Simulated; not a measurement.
# Ir, a composed functional: a self-consistent calculation at fixed positions

Program: an electronic-structure code (development build), plane waves with its own PAW datasets. The cell matches entry 1534947 of the Crystallography Open Database, at 1.004 times its volume per atom.

## Input

Lengths are in Å, energies in eV and positions fractional. Keys for the starting density, mixing and convergence are left out.

```yaml
crystal:
  lattice:
    - [0.0, 1.95273724, 1.95273724]
    - [1.95273724, 0.0, 1.95273724]
    - [1.95273724, 1.95273724, 0.0]
  atoms:
    - { symbol: Ir, position: [0.0, 0.0, 0.0] }
kpoints:
  mp_grid: { grid: [8, 8, 8], shift: [0.0, 0.0, 0.0] }
magnetization:
  spin_polarized: false
scf:
  occupations: { method: fermi_dirac }
  lower_state_search: "off"
hamiltonian:
  pseudopotentials: { kind: paw }
  xc:
    exchange: { pbe: { weight: 1.0, kappa: 1.169, mu: 0.2548 } }
    correlation: pbe
basis:
  ecutwfc: 420
```

## Result

- Free energy: -11999.6203 eV per cell, -11999.6203 eV per atom (its zero depends on the PAW datasets)
- Energy extrapolated to zero smearing: -11999.5935 eV per cell
- Valence electrons: 17
- k-points at the start of the run: 29
- Spin: not polarised

Electrons near each atom are the smooth valence density's integral over a sphere (radii in Å: Ir 1.40). The spheres may overlap, only waves up to 11 Å⁻¹ are summed, and the values aren't ionic charges.

| Atom | Electrons |
|---|---|
| Ir 1 | 16.06 |

Long-wave Fourier components of the smooth valence density, as its integral over the cell times exp(-iG·r), in electrons:

| h k l | d, Å | Re | Im |
|---|---|---|---|
| 0 1 0 | 2.255 | 6.91 | 0.00 |
| 1 0 0 | 2.255 | 6.91 | 0.00 |
| 0 0 1 | 2.255 | 6.91 | 0.00 |
| 1 1 1 | 2.255 | 6.91 | 0.00 |
| 1 1 0 | 1.953 | 5.43 | 0.00 |
| 0 1 1 | 1.953 | 5.43 | 0.00 |
| 1 0 1 | 1.953 | 5.43 | 0.00 |
| 0 1 -1 | 1.381 | 2.22 | 0.00 |
| 1 0 -1 | 1.381 | 2.22 | 0.00 |
| 1 2 1 | 1.381 | 2.22 | 0.00 |
| 1 -1 0 | 1.381 | 2.22 | 0.00 |
| 2 1 1 | 1.381 | 2.22 | 0.00 |
| 1 1 2 | 1.381 | 2.22 | 0.00 |
| 0 2 1 | 1.177 | 1.12 | 0.00 |

This state isn't known to be the ground state.
